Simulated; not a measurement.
# LaSi, r2SCAN: a self-consistent calculation at fixed positions

Program: an electronic-structure code (development build), plane waves with its own PAW datasets. The cell is a known structure type with other elements put in, at an estimated volume. It was generated, and needn't be a real material.

## Input

Lengths are in Å, energies in eV and positions fractional. Keys for the starting density, mixing and convergence are left out.

```yaml
crystal:
  lattice:
    - [0.0, 2.959854, 2.959854]
    - [2.959854, 0.0, 2.959854]
    - [2.959854, 2.959854, 0.0]
  atoms:
    - { symbol: La, position: [0.0, 0.0, 0.0] }
    - { symbol: Si, position: [0.5, 0.5, 0.5] }
kpoints:
  mp_grid: { grid: [5, 5, 5], shift: [0.0, 0.0, 0.0] }
magnetization:
  spin_polarized: false
scf:
  occupations: { method: fermi_dirac }
  lower_state_search: "off"
hamiltonian:
  pseudopotentials: { kind: paw }
  xc: r2scan
basis:
  ecutwfc: 500
```

## Result

- Free energy: -6904.4055 eV per cell, -3452.2028 eV per atom (its zero depends on the PAW datasets)
- Energy extrapolated to zero smearing: -6904.3595 eV per cell
- Valence electrons: 15
- k-points at the start of the run: 10
- Spin: not polarised

Electrons near each atom are the smooth valence density's integral over a sphere (radii in Å: La 1.40, Si 1.40). The spheres may overlap, only waves up to 11 Å⁻¹ are summed, and the values aren't ionic charges.

| Atom | Electrons |
|---|---|
| La 1 | 8.30 |
| Si 2 | 3.32 |

Long-wave Fourier components of the smooth valence density, as the integral over the cell of the density times exp(-iG·r), in electrons:

| h k l | d, Å | Re | Im |
|---|---|---|---|
| 0 0 1 | 3.418 | 3.35 | 0.00 |
| 0 1 0 | 3.418 | 3.35 | 0.00 |
| 1 0 0 | 3.418 | 3.35 | 0.00 |
| 1 1 1 | 3.418 | 3.35 | 0.00 |
| 0 1 1 | 2.960 | 4.91 | 0.00 |
| 1 0 1 | 2.960 | 4.91 | 0.00 |
| 1 1 0 | 2.960 | 4.91 | 0.00 |
| 0 1 -1 | 2.093 | 1.74 | 0.00 |
| 1 0 -1 | 2.093 | 1.74 | 0.00 |
| 1 1 2 | 2.093 | 1.74 | 0.00 |
| 1 2 1 | 2.093 | 1.74 | 0.00 |
| 1 -1 0 | 2.093 | 1.74 | 0.00 |
| 2 1 1 | 2.093 | 1.74 | 0.00 |
| 0 1 2 | 1.785 | 0.97 | 0.00 |

This state isn't known to be the ground state.
